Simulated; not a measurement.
# Ni2HoSi2, PBE: a self-consistent calculation at fixed positions

Program: an electronic-structure code (development build), plane waves with its own PAW datasets. The cell matches entry 1537823 of the Crystallography Open Database, at 0.982 times its volume per atom.

## Input

Lengths are in Å, energies in eV and positions fractional. Keys for the starting density, mixing and convergence are left out.

```yaml
crystal:
  lattice:
    - [-1.95685994, 1.95685994, 4.73413017]
    - [1.95685994, -1.95685994, 4.73413017]
    - [1.95685994, 1.95685994, -4.73413017]
  atoms:
    - { symbol: Ni, position: [0.75, 0.25, 0.5], spin: 2.0 }
    - { symbol: Ni, position: [0.25, 0.75, 0.5], spin: 2.0 }
    - { symbol: Ho, position: [0.0, 0.0, 0.0], spin: 4.0 }
    - { symbol: Si, position: [0.39, 0.39, 0.0] }
    - { symbol: Si, position: [0.61, 0.61, 0.0] }
kpoints:
  mp_grid: { grid: [5, 5, 6], shift: [0.5, 0.5, 0.0] }
magnetization:
  spin_polarized: true
scf:
  occupations: { method: fermi_dirac, width: 0.0397 }
hamiltonian:
  pseudopotentials: { kind: paw }
  xc: pbe
basis:
  ecutwfc: 420
```

## Result

- Free energy: -24273.7545 eV per cell, -4854.7509 eV per atom (its zero depends on the PAW datasets)
- Energy extrapolated to zero smearing: -24273.7413 eV per cell
- Valence electrons: 65
- k-points at the start of the run: 48
- Spin: collinear
- Total spin moment of the cell: about 3.8 μB

Electrons near each atom are the smooth valence density's integral over a sphere (radii in Å: Ni 1.38, Ho 1.40, Si 1.40). The spheres may overlap, only waves up to 11 Å⁻¹ are summed, and the values aren't ionic charges. The spin moments are the program's own, from other spheres that don't overlap.

| Atom | Electrons | Spin moment, μB |
|---|---|---|
| Ni 1 | 17.94 | 0.03 |
| Ni 2 | 17.94 | 0.03 |
| Ho 3 | 18.99 | 3.73 |
| Si 4 | 3.96 | 0.00 |
| Si 5 | 3.96 | 0.00 |

Long-wave Fourier components of the smooth valence density, as its integral over the cell times exp(-iG·r), in electrons:

| h k l | d, Å | Re | Im |
|---|---|---|---|
| 1 1 -1 | 4.734 | -13.8 | 0.00 |
| 0 1 0 | 3.617 | 12.5 | 0.00 |
| 0 1 -1 | 3.617 | 12.5 | 0.00 |
| 1 0 0 | 3.617 | 12.5 | 0.00 |
| 1 0 -1 | 3.617 | 12.5 | 0.00 |
| 0 0 1 | 2.767 | -11.8 | 0.00 |
| 1 -1 0 | 2.767 | -11.8 | 0.00 |
| 1 2 -2 | 2.457 | 11.9 | 0.00 |
| 1 2 -1 | 2.457 | 11.9 | 0.00 |
| 2 1 -2 | 2.457 | 11.9 | 0.00 |
| 2 1 -1 | 2.457 | 11.9 | 0.00 |
| 0 2 -1 | 2.389 | 35.3 | 0.00 |
| 1 1 0 | 2.389 | 35.3 | 0.00 |
| 1 1 -2 | 2.389 | 35.3 | 0.00 |

This state isn't known to be the ground state. An open f shell has many self-consistent states, and a run often ends in a higher one.
